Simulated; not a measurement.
# KF6AuCs2, PBE: a self-consistent calculation at fixed positions

Program: an electronic-structure code (development build), plane waves with its own PAW datasets. The cell is a known structure type with other elements put in, then strained and with its atoms displaced. It was generated, and needn't be a real material.

## Input

Lengths are in Å, energies in eV and positions fractional. Keys for the starting density, mixing and convergence are left out.

```yaml
crystal:
  lattice:
    - [-0.008092, 4.679592, 4.653012]
    - [4.662567, 0.012598, 4.632321]
    - [4.704326, 4.70066, -0.02916]
  atoms:
    - { symbol: K, position: [0.547727, 0.439786, 0.501347] }
    - { symbol: F, position: [0.818015, 0.194452, 0.241612] }
    - { symbol: F, position: [0.221266, 0.786016, 0.228035] }
    - { symbol: F, position: [0.19719, 0.774673, 0.788207] }
    - { symbol: F, position: [0.764591, 0.210229, 0.756305] }
    - { symbol: F, position: [0.185185, 0.266982, 0.771386] }
    - { symbol: F, position: [0.75939, 0.775286, 0.214474] }
    - { symbol: Au, position: [0.013792, 0.02842, 0.99062] }
    - { symbol: Cs, position: [0.253062, 0.29615, 0.18391] }
    - { symbol: Cs, position: [0.796644, 0.727153, 0.757407] }
kpoints:
  mp_grid: { grid: [4, 4, 4], shift: [0.0, 0.5, 0.5] }
magnetization:
  spin_polarized: false
scf:
  occupations: { method: fermi_dirac }
  lower_state_search: "off"
hamiltonian:
  pseudopotentials: { kind: paw }
  xc: pbe
basis:
  ecutwfc: 420
```

## Result

- Free energy: -30881.5692 eV per cell, -3088.1569 eV per atom (its zero depends on the PAW datasets)
- Energy extrapolated to zero smearing: -30881.4450 eV per cell
- Valence electrons: 88
- k-points at the start of the run: 32
- Spin: not polarised

Electrons near each atom are the smooth valence density's integral over a sphere (radii in Å: K 1.40, F 0.96, Au 1.40, Cs 1.40). The spheres may overlap, only waves up to 11 Å⁻¹ are summed, and the values aren't ionic charges.

| Atom | Electrons |
|---|---|
| K 1 | 7.96 |
| F 2 | 6.71 |
| F 3 | 6.66 |
| F 4 | 6.64 |
| F 5 | 6.67 |
| F 6 | 6.74 |
| F 7 | 6.62 |
| Au 8 | 17.91 |
| Cs 9 | 6.69 |
| Cs 10 | 6.70 |

Long-wave Fourier components of the smooth valence density, as its integral over the cell times exp(-iG·r), in electrons:

| h k l | d, Å | Re | Im |
|---|---|---|---|
| 0 0 1 | 5.435 | 16.9 | 1.47 |
| 1 0 0 | 5.402 | 20.3 | 0.95 |
| 1 1 1 | 5.390 | 7.60 | -3.44 |
| 0 1 0 | 5.371 | 13.0 | -4.82 |
| 0 1 1 | 4.687 | 24.0 | -0.94 |
| 1 0 1 | 4.684 | 23.6 | -2.89 |
| 1 1 0 | 4.657 | 23.8 | -0.08 |
| 1 1 2 | 3.325 | 13.2 | 0.76 |
| 1 0 -1 | 3.321 | 15.5 | -7.69 |
| 0 1 -1 | 3.305 | 12.6 | 2.07 |
| 1 -1 0 | 3.301 | 14.1 | 1.55 |
| 2 1 1 | 3.300 | 12.7 | -11.7 |
| 1 2 1 | 3.286 | 12.1 | -1.80 |
| 0 1 2 | 2.839 | 2.60 | -2.46 |

This state isn't known to be the ground state.
